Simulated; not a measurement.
# CeBiPbOYb3, r2SCAN +U: a self-consistent calculation at fixed positions

Program: an electronic-structure code (development build), plane waves with its own PAW datasets. The cell is a stack of two films. It was generated, and needn't be a real material.

## Input

Lengths are in Å, energies in eV and positions fractional. Keys for the starting density, mixing and convergence are left out.

```yaml
crystal:
  lattice:
    - [4.821285, 0.070648, 0.05105]
    - [-0.070648, -4.871364, 0.081967]
    - [0.098711, -0.158492, 8.827354]
  atoms:
    - { symbol: Ce, position: [0.30272, 0.44043, 0.163786] }
    - { symbol: Bi, position: [0.823425, 0.879698, 0.177419] }
    - { symbol: Pb, position: [0.052166, 0.175373, 0.797756] }
    - { symbol: O, position: [0.588703, 0.688738, 0.526529] }
    - { symbol: Yb, position: [0.1055, 0.701751, 0.51853] }
    - { symbol: Yb, position: [0.58956, 0.740139, 0.786138] }
    - { symbol: Yb, position: [0.602134, 0.245714, 0.535281] }
kpoints:
  mp_grid: { grid: [4, 4, 2], shift: [0.0, 0.0, 0.0] }
magnetization:
  spin_polarized: true
scf:
  occupations: { method: fermi_dirac }
hamiltonian:
  pseudopotentials: { kind: paw }
  xc: r2scan
  hubbard:
    projectors: all-electron-ortho-atomic
    sites: [{ species: Yb, l: f, u_eff: 6.96 }]
basis:
  ecutwfc: 500
```

## Result

- Free energy: -72911.6930 eV per cell, -10415.9561 eV per atom (its zero depends on the PAW datasets)
- Energy extrapolated to zero smearing: -72911.6341 eV per cell
- Valence electrons: 119
- k-points at the start of the run: 20
- Spin: collinear
- Total spin moment of the cell: about 1.4 μB

Electrons near each atom are the smooth valence density's integral over a sphere (radii in Å: Ce 1.40, Bi 1.40, Pb 1.40, O 0.95, Yb 1.40). The spheres may overlap, only waves up to 11 Å⁻¹ are summed, and the values aren't ionic charges. The spin moments are the program's own, from other spheres that don't overlap.

| Atom | Electrons | Spin moment, μB |
|---|---|---|
| Ce 1 | 9.27 | 1.23 |
| Bi 2 | 12.96 | -0.07 |
| Pb 3 | 12.15 | -0.05 |
| O 4 | 5.71 | -0.01 |
| Yb 5 | 22.18 | 0.00 |
| Yb 6 | 22.17 | 0.00 |
| Yb 7 | 22.26 | 0.00 |

Long-wave Fourier components of the smooth valence density, as its integral over the cell times exp(-iG·r), in electrons:

| h k l | d, Å | Re | Im |
|---|---|---|---|
| 0 0 1 | 8.822 | -30.0 | 21.7 |
| 0 1 0 | 4.867 | -2.86 | 19.7 |
| 1 0 0 | 4.819 | -9.10 | 12.7 |
| 0 0 2 | 4.411 | 5.55 | -15.5 |
| 0 1 1 | 4.327 | 3.87 | 0.28 |
| 1 0 1 | 4.270 | -1.26 | -11.7 |
| 0 1 -1 | 4.200 | 12.9 | -1.59 |
| 1 0 -1 | 4.189 | 10.1 | 11.5 |
| 1 -1 0 | 3.477 | 7.13 | 6.74 |
| 1 1 0 | 3.375 | 5.34 | 16.3 |
| 0 1 2 | 3.327 | -12.7 | -5.15 |
| 1 0 2 | 3.291 | 4.17 | -6.64 |
| 1 -1 -1 | 3.244 | 39.3 | 26.4 |
| 1 -1 1 | 3.225 | 20.5 | 30.1 |

This state isn't known to be the ground state. An open f shell has many self-consistent states, and a run often ends in a higher one.
